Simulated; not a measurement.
# Mg2Mn4O8, PBE +U: a self-consistent calculation at fixed positions

Program: an electronic-structure code (development build), plane waves with its own PAW datasets. The cell is strained, with displaced atoms. It was generated, and needn't be a real material.

## Input

Lengths are in Å, energies in eV and positions fractional. Keys for the starting density, mixing and convergence are left out.

```yaml
crystal:
  lattice:
    - [-0.005873, 5.746293, 0.013209]
    - [5.775919, -0.005873, 0.011811]
    - [2.87545, 2.859503, -4.669275]
  atoms:
    - { symbol: Mg, position: [0.000312, 0.990785, 0.005377] }
    - { symbol: Mg, position: [0.765105, 0.244347, 0.48148] }
    - { symbol: Mn, position: [0.861731, 0.645094, 0.750936], spin: 4.5 }
    - { symbol: Mn, position: [0.377021, 0.6184, 0.237637], spin: 4.5 }
    - { symbol: Mn, position: [0.358201, 0.626856, 0.762209], spin: -4.5 }
    - { symbol: Mn, position: [0.377194, 0.121381, 0.248605], spin: -4.5 }
    - { symbol: O, position: [0.630608, 0.363007, 0.210863] }
    - { symbol: O, position: [0.124342, 0.386649, 0.75059] }
    - { symbol: O, position: [0.120874, 0.370549, 0.247887] }
    - { symbol: O, position: [0.114813, 0.872334, 0.74632] }
    - { symbol: O, position: [0.113573, 0.837576, 0.280132] }
    - { symbol: O, position: [0.670244, 0.389496, 0.751229] }
    - { symbol: O, position: [0.614192, 0.875143, 0.251727] }
    - { symbol: O, position: [0.6176, 0.892017, 0.762416] }
kpoints:
  mp_grid: { grid: [4, 4, 4], shift: [0.0, 0.0, 0.0] }
magnetization:
  spin_polarized: true
scf:
  occupations: { method: tetrahedron }
hamiltonian:
  pseudopotentials: { kind: paw }
  xc: pbe
  hubbard:
    projectors: all-electron-ortho-atomic
    sites:
      - { species: Mn, l: d, u_eff: 3.62 }
      - { species: O, l: p, u_eff: 6.22 }
basis:
  ecutwfc: 420
```

## Result

- Free energy: -23965.6513 eV per cell, -1711.8322 eV per atom (its zero depends on the PAW datasets)
- Valence electrons: 128
- k-points at the start of the run: 36
- Spin: collinear
- Total spin moment of the cell: about 0.0 μB

Electrons near each atom are the smooth valence density's integral over a sphere (radii in Å: Mg 1.40, Mn 1.40, O 0.95). The spheres may overlap, only waves up to 11 Å⁻¹ are summed, and the values aren't ionic charges. The spin moments are the program's own, from other spheres that don't overlap.

| Atom | Electrons | Spin moment, μB |
|---|---|---|
| Mg 1 | 10.10 | 0.00 |
| Mg 2 | 10.41 | 0.00 |
| Mn 3 | 14.86 | 3.31 |
| Mn 4 | 14.37 | 3.56 |
| Mn 5 | 14.26 | -3.65 |
| Mn 6 | 14.57 | -3.39 |
| O 7 | 5.81 | 0.03 |
| O 8 | 5.73 | 0.20 |
| O 9 | 5.83 | -0.04 |
| O 10 | 5.83 | -0.01 |
| O 11 | 5.78 | -0.01 |
| O 12 | 5.76 | -0.01 |
| O 13 | 5.77 | -0.03 |
| O 14 | 5.82 | 0.07 |

Long-wave Fourier components of the smooth valence density, as its integral over the cell times exp(-iG·r), in electrons:

| h k l | d, Å | Re | Im |
|---|---|---|---|
| 0 1 0 | 4.925 | -8.75 | 11.5 |
| 1 0 0 | 4.908 | -6.90 | -7.95 |
| 0 1 1 | 4.907 | -14.4 | -8.04 |
| 1 0 1 | 4.888 | -12.9 | 11.0 |
| 0 0 1 | 4.682 | 2.82 | -0.90 |
| 1 -1 0 | 4.078 | -2.49 | 0.90 |
| 1 1 1 | 4.069 | 2.07 | -0.26 |
| 1 1 0 | 3.081 | 13.7 | 1.90 |
| 1 -1 -1 | 3.075 | 13.9 | -0.89 |
| 1 -1 1 | 3.074 | 14.3 | 1.44 |
| 1 1 2 | 3.062 | 15.2 | -2.06 |
| 0 2 1 | 2.888 | 13.5 | 2.06 |
| 2 0 1 | 2.873 | 13.5 | -6.52 |
| 0 1 -1 | 2.751 | 19.9 | 19.3 |

This state isn't known to be the ground state.
